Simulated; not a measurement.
# Mo2Rb4O7F, a composed functional: a self-consistent calculation at fixed positions

Program: an electronic-structure code (development build), plane waves with its own PAW datasets. The cell is a crystal's, with a point defect. It was generated, and needn't be a real material.

## Input

Lengths are in Å, energies in eV and positions fractional. Keys for the starting density, mixing and convergence are left out.

```yaml
crystal:
  lattice:
    - [-0.142077, 6.252857, 0.069355]
    - [6.342487, -3.272084, 0.074919]
    - [3.198876, -0.155516, -6.926593]
  atoms:
    - { symbol: Mo, position: [0.182769, 0.356356, 0.772385] }
    - { symbol: Mo, position: [0.814566, 0.629354, 0.241343] }
    - { symbol: Rb, position: [0.49562, 0.039592, 0.759742] }
    - { symbol: Rb, position: [0.480585, 0.96491, 0.245152] }
    - { symbol: O, position: [0.370161, 0.679901, 0.630135] }
    - { symbol: O, position: [0.668254, 0.321942, 0.365539] }
    - { symbol: F, position: [0.080144, 0.163687, 0.664666] }
    - { symbol: O, position: [0.903473, 0.838014, 0.333068] }
    - { symbol: Rb, position: [0.840155, 0.695668, 0.735031] }
    - { symbol: Rb, position: [0.168145, 0.307179, 0.264287] }
    - { symbol: O, position: [0.409027, 0.298549, 0.925733] }
    - { symbol: O, position: [0.089834, 0.733366, 0.071859] }
    - { symbol: O, position: [0.623982, 0.712872, 0.062853] }
    - { symbol: O, position: [0.878227, 0.275718, 0.944735] }
kpoints:
  mp_grid: { grid: [4, 3, 3], shift: [0.0, 0.5, 0.5] }
magnetization:
  spin_polarized: false
scf:
  occupations: { method: cold, width: 0.0442 }
  lower_state_search: "off"
hamiltonian:
  pseudopotentials: { kind: paw }
  xc:
    exchange: { pbe: { weight: 1.0, kappa: 0.748, mu: 0.1664 } }
    correlation: pbe
basis:
  ecutwfc: 420
```

## Result

- Free energy: -27530.5115 eV per cell, -1966.4651 eV per atom (its zero depends on the PAW datasets)
- Energy extrapolated to zero smearing: -27530.5095 eV per cell
- Valence electrons: 113
- k-points at the start of the run: 19
- Spin: not polarised

Electrons near each atom are the smooth valence density's integral over a sphere (radii in Å: Mo 1.40, Rb 1.40, O 0.95, F 0.96). The spheres may overlap, only waves up to 11 Å⁻¹ are summed, and the values aren't ionic charges.

| Atom | Electrons |
|---|---|
| Mo 1 | 13.66 |
| Mo 2 | 14.14 |
| Rb 3 | 7.49 |
| Rb 4 | 7.49 |
| O 5 | 5.60 |
| O 6 | 5.71 |
| F 7 | 6.87 |
| O 8 | 5.76 |
| Rb 9 | 7.49 |
| Rb 10 | 7.48 |
| O 11 | 5.58 |
| O 12 | 5.62 |
| O 13 | 5.58 |
| O 14 | 5.49 |

Long-wave Fourier components of the smooth valence density, as its integral over the cell times exp(-iG·r), in electrons:

| h k l | d, Å | Re | Im |
|---|---|---|---|
| 0 0 1 | 6.980 | 9.02 | 0.35 |
| 0 1 0 | 5.737 | -9.11 | -1.39 |
| 0 1 1 | 5.698 | 13.1 | 0.31 |
| 1 -1 0 | 5.562 | 11.4 | -1.66 |
| 1 0 0 | 5.413 | 6.08 | 1.56 |
| 1 -1 -1 | 4.896 | 17.4 | -3.58 |
| 1 0 1 | 4.679 | 18.8 | -0.13 |
| 1 0 -1 | 3.965 | -19.3 | 1.26 |
| 1 -1 1 | 3.954 | -18.9 | 0.44 |
| 0 1 -1 | 3.753 | -19.5 | -1.10 |
| 0 1 2 | 3.720 | 20.1 | -0.70 |
| 1 -2 -1 | 3.523 | -11.9 | -1.67 |
| 0 0 2 | 3.490 | -29.4 | 0.55 |
| 1 1 1 | 3.368 | -5.85 | 2.09 |

This state isn't known to be the ground state.
